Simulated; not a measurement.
# NaH, a composed functional: a self-consistent calculation at fixed positions

Program: an electronic-structure code (development build), plane waves with its own PAW datasets. The system is an isolated atom, molecule or cluster in a periodic box.

## Input

Lengths are in Å, energies in eV and positions fractional. Keys for the starting density, mixing and convergence are left out.

```yaml
crystal:
  lattice:
    - [10.757685, 0.0, 0.0]
    - [0.0, 10.757685, 0.0]
    - [0.0, 0.0, 10.757685]
  atoms:
    - { symbol: Na, position: [0.5, 0.5, 0.404037664], spin: 2.0 }
    - { symbol: H, position: [0.5, 0.5, 0.595962336], spin: 0.0 }
kpoints:
  mp_grid: { grid: [1, 1, 1], shift: [0, 0, 0] }
magnetization:
  spin_polarized: true
scf:
  occupations: { method: fermi_dirac }
hamiltonian:
  pseudopotentials: { kind: paw }
  xc: { preset: r2scan0, exx: 0.395 }
basis:
  ecutwfc: 500
```

## Result

- Free energy: -1502.5767 eV per cell, -751.2883 eV per atom (its zero depends on the PAW datasets)
- Valence electrons: 10
- k-points at the start of the run: 1
- Spin: collinear, with every site's spin moment under 0.01 μB

Electrons near each atom are the smooth valence density's integral over a sphere (radii in Å: Na 1.40, H 0.66). The spheres may overlap, only waves up to 11 Å⁻¹ are summed, and the values aren't ionic charges.

| Atom | Electrons |
|---|---|
| Na 1 | 8.18 |
| H 2 | 0.56 |

Long-wave Fourier components of the smooth valence density, as its integral over the cell times exp(-iG·r), in electrons:

| h k l | d, Å | Re | Im |
|---|---|---|---|
| 0 0 1 | 10.758 | -8.08 | -3.68 |
| 0 1 0 | 10.758 | -9.70 | 0.00 |
| 1 0 0 | 10.758 | -9.70 | 0.00 |
| 0 1 1 | 7.607 | 7.84 | 3.67 |
| 0 1 -1 | 7.607 | 7.84 | -3.67 |
| 1 0 1 | 7.607 | 7.84 | 3.67 |
| 1 0 -1 | 7.607 | 7.84 | -3.67 |
| 1 1 0 | 7.607 | 9.43 | 0.00 |
| 1 -1 0 | 7.607 | 9.43 | 0.00 |
| 1 1 1 | 6.211 | -7.63 | -3.66 |
| 1 1 -1 | 6.211 | -7.63 | 3.66 |
| 1 -1 1 | 6.211 | -7.63 | -3.66 |
| 1 -1 -1 | 6.211 | -7.63 | 3.66 |
| 0 0 2 | 5.379 | 3.40 | 5.95 |

This state isn't known to be the ground state.
